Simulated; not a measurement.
# Lu2Zn2S8Li4, r2SCAN: a self-consistent calculation at fixed positions

Program: an electronic-structure code (development build), plane waves with its own PAW datasets. The cell is a known structure type with other elements put in, at an estimated volume. It was generated, and needn't be a real material.

## Input

Lengths are in Å, energies in eV and positions fractional. Keys for the starting density, mixing and convergence are left out.

```yaml
crystal:
  lattice:
    - [6.323554, 0.0, 0.0]
    - [0.0, 6.641105, 0.0]
    - [-0.097362, 0.0, 7.968736]
  atoms:
    - { symbol: Lu, position: [0.8108, 0.3221, 0.0222] }
    - { symbol: Lu, position: [0.3108, 0.6779, 0.5222] }
    - { symbol: Zn, position: [0.3098, 0.1776, 0.7667] }
    - { symbol: Zn, position: [0.8098, 0.8224, 0.2667] }
    - { symbol: S, position: [0.1709, 0.3152, 0.0132] }
    - { symbol: S, position: [0.6709, 0.6848, 0.5132] }
    - { symbol: S, position: [0.6824, 0.1812, 0.7831] }
    - { symbol: S, position: [0.1824, 0.8188, 0.2831] }
    - { symbol: S, position: [0.6945, 0.648, 0.0291] }
    - { symbol: S, position: [0.1945, 0.352, 0.5291] }
    - { symbol: S, position: [0.6965, 0.1572, 0.2561] }
    - { symbol: S, position: [0.1965, 0.8428, 0.7561] }
    - { symbol: Li, position: [0.307, 0.173, 0.287] }
    - { symbol: Li, position: [0.807, 0.827, 0.787] }
    - { symbol: Li, position: [0.314, 0.672, 0.995] }
    - { symbol: Li, position: [0.814, 0.328, 0.495] }
kpoints:
  mp_grid: { grid: [3, 3, 3], shift: [0.5, 0.0, 0.5] }
magnetization:
  spin_polarized: false
scf:
  occupations: { method: fermi_dirac }
  lower_state_search: "off"
hamiltonian:
  pseudopotentials: { kind: paw }
  xc: r2scan
basis:
  ecutwfc: 500
```

## Result

- Free energy: -44222.8341 eV per cell, -2763.9271 eV per atom (its zero depends on the PAW datasets)
- Energy extrapolated to zero smearing: -44222.6113 eV per cell
- Valence electrons: 134
- k-points at the start of the run: 10
- Spin: not polarised

Electrons near each atom are the smooth valence density's integral over a sphere (radii in Å: Lu 1.40, Zn 1.40, S 1.32, Li 1.40). The spheres may overlap, only waves up to 11 Å⁻¹ are summed, and the values aren't ionic charges.

| Atom | Electrons |
|---|---|
| Lu 1 | 23.66 |
| Lu 2 | 23.66 |
| Zn 3 | 11.37 |
| Zn 4 | 11.37 |
| S 5 | 5.49 |
| S 6 | 5.49 |
| S 7 | 5.49 |
| S 8 | 5.49 |
| S 9 | 5.52 |
| S 10 | 5.52 |
| S 11 | 5.52 |
| S 12 | 5.52 |
| Li 13 | 2.77 |
| Li 14 | 2.77 |
| Li 15 | 2.77 |
| Li 16 | 2.77 |

Long-wave Fourier components of the smooth valence density, as its integral over the cell times exp(-iG·r), in electrons:

| h k l | d, Å | Re | Im |
|---|---|---|---|
| 0 1 0 | 6.641 | -10.6 | 0.00 |
| 0 1 1 | 5.102 | 9.99 | -37.6 |
| 0 1 -1 | 5.102 | -9.99 | -37.6 |
| 1 0 -1 | 4.983 | -7.58 | 44.2 |
| 1 0 1 | 4.924 | 35.6 | 27.0 |
| 1 1 0 | 4.579 | 18.4 | -8.02 |
| 1 -1 0 | 4.579 | -18.4 | 8.02 |
| 1 1 -1 | 3.986 | -10.2 | -14.0 |
| 1 -1 -1 | 3.986 | -10.2 | -14.0 |
| 0 0 2 | 3.984 | 20.0 | -5.09 |
| 1 1 1 | 3.955 | -1.73 | -17.1 |
| 1 -1 1 | 3.955 | -1.73 | -17.1 |
| 0 1 2 | 3.417 | -39.0 | 9.98 |
| 0 1 -2 | 3.417 | -39.0 | -9.98 |

This state isn't known to be the ground state.
